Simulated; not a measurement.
# Ba2BiDyGe6, a composed functional: a self-consistent calculation at fixed positions

Program: an electronic-structure code (development build), plane waves with its own PAW datasets. The cell is a known structure type with other elements put in, at an estimated volume. It was generated, and needn't be a real material.

## Input

Lengths are in Å, energies in eV and positions fractional. Keys for the starting density, mixing and convergence are left out.

```yaml
crystal:
  lattice:
    - [0.0, 4.679054, 4.679054]
    - [4.679054, 0.0, 4.679054]
    - [4.679054, 4.679054, 0.0]
  atoms:
    - { symbol: Ba, position: [0.25, 0.25, 0.25] }
    - { symbol: Ba, position: [0.75, 0.75, 0.75] }
    - { symbol: Bi, position: [0.0, 0.0, 0.0] }
    - { symbol: Dy, position: [0.5, 0.5, 0.5] }
    - { symbol: Ge, position: [0.758, 0.242, 0.242] }
    - { symbol: Ge, position: [0.242, 0.758, 0.242] }
    - { symbol: Ge, position: [0.242, 0.758, 0.758] }
    - { symbol: Ge, position: [0.758, 0.242, 0.758] }
    - { symbol: Ge, position: [0.242, 0.242, 0.758] }
    - { symbol: Ge, position: [0.758, 0.758, 0.242] }
kpoints:
  mp_grid: { grid: [4, 4, 4], shift: [0.0, 0.0, 0.0] }
magnetization:
  spin_polarized: false
scf:
  occupations: { method: fermi_dirac }
  lower_state_search: "off"
hamiltonian:
  pseudopotentials: { kind: paw }
  xc:
    exchange: { pbe: { weight: 1.0, kappa: 1.187, mu: 0.1077 } }
    correlation: pbesol
basis:
  ecutwfc: 420
```

## Result

- Free energy: -59851.7082 eV per cell, -5985.1708 eV per atom (its zero depends on the PAW datasets)
- Energy extrapolated to zero smearing: -59851.3937 eV per cell
- Valence electrons: 139
- k-points at the start of the run: 8
- Spin: not polarised

Electrons near each atom are the smooth valence density's integral over a sphere (radii in Å: Ba 1.40, Bi 1.40, Dy 1.40, Ge 1.40). The spheres may overlap, only waves up to 11 Å⁻¹ are summed, and the values aren't ionic charges.

| Atom | Electrons |
|---|---|
| Ba 1 | 7.43 |
| Ba 2 | 7.43 |
| Bi 3 | 14.04 |
| Dy 4 | 18.79 |
| Ge 5 | 13.35 |
| Ge 6 | 13.35 |
| Ge 7 | 13.35 |
| Ge 8 | 13.35 |
| Ge 9 | 13.35 |
| Ge 10 | 13.35 |

Long-wave Fourier components of the smooth valence density, as its integral over the cell times exp(-iG·r), in electrons:

| h k l | d, Å | Re | Im |
|---|---|---|---|
| 0 0 1 | 5.403 | -1.55 | 0.00 |
| 0 1 0 | 5.403 | -1.55 | 0.00 |
| 1 0 0 | 5.403 | -1.55 | 0.00 |
| 1 1 1 | 5.403 | -1.55 | 0.00 |
| 0 1 1 | 4.679 | 38.6 | 0.00 |
| 1 0 1 | 4.679 | 38.6 | 0.00 |
| 1 1 0 | 4.679 | 38.6 | 0.00 |
| 0 1 -1 | 3.309 | 10.1 | 0.00 |
| 1 0 -1 | 3.309 | 10.1 | 0.00 |
| 1 1 2 | 3.309 | 10.1 | 0.00 |
| 1 2 1 | 3.309 | 10.1 | 0.00 |
| 1 -1 0 | 3.309 | 10.1 | 0.00 |
| 2 1 1 | 3.309 | 10.1 | 0.00 |
| 0 1 2 | 2.822 | -5.61 | 0.00 |

This state isn't known to be the ground state.
